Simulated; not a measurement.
# OHg, r2SCAN: a self-consistent calculation at fixed positions

Program: an electronic-structure code (development build), plane waves with its own PAW datasets. The system is an isolated atom, molecule or cluster in a periodic box.

## Input

Lengths are in Å, energies in eV and positions fractional. Keys for the starting density, mixing and convergence are left out.

```yaml
crystal:
  lattice:
    - [11.058396, 0.0, 0.0]
    - [0.0, 11.617479, 0.0]
    - [0.0, 0.0, 12.742871]
  atoms:
    - { symbol: O, position: [0.356144, 0.567882, 0.615474] }
    - { symbol: Hg, position: [0.338919, 0.766343, 0.694286] }
kpoints:
  mp_grid: { grid: [1, 1, 1], shift: [0.0, 0.0, 0.0] }
magnetization:
  spin_polarized: false
scf:
  occupations: { method: fermi_dirac }
  lower_state_search: "off"
hamiltonian:
  pseudopotentials: { kind: paw }
  xc: r2scan
basis:
  ecutwfc: 500
```

## Result

- Free energy: -14389.4509 eV per cell, -7194.7254 eV per atom (its zero depends on the PAW datasets)
- Energy extrapolated to zero smearing: -14389.3154 eV per cell
- Valence electrons: 26
- k-points at the start of the run: 1
- Spin: not polarised

Electrons near each atom are the smooth valence density's integral over a sphere (radii in Å: O 0.95, Hg 1.40). The spheres may overlap, only waves up to 11 Å⁻¹ are summed, and the values aren't ionic charges.

| Atom | Electrons |
|---|---|
| O 1 | 5.18 |
| Hg 2 | 18.36 |

Long-wave Fourier components of the smooth valence density, as its integral over the cell times exp(-iG·r), in electrons:

| h k l | d, Å | Re | Im |
|---|---|---|---|
| 0 0 1 | 12.743 | -11.2 | 22.1 |
| 0 1 0 | 11.617 | -3.69 | 21.5 |
| 1 0 0 | 11.058 | -13.8 | -20.9 |
| 0 1 1 | 8.585 | -15.5 | -10.1 |
| 0 1 -1 | 8.585 | 22.4 | -6.32 |
| 1 0 1 | 8.352 | 23.9 | -2.76 |
| 1 0 -1 | 8.352 | -11.7 | 20.5 |
| 1 1 0 | 8.010 | 19.8 | -8.51 |
| 1 -1 0 | 8.010 | -15.0 | 13.9 |
| 1 1 1 | 6.781 | -0.21 | 18.4 |
| 1 1 -1 | 6.781 | -17.2 | -14.9 |
| 1 -1 1 | 6.781 | -6.69 | -21.1 |
| 1 -1 -1 | 6.781 | 15.6 | 7.16 |
| 0 0 2 | 6.371 | -12.8 | -17.1 |

This state isn't known to be the ground state.
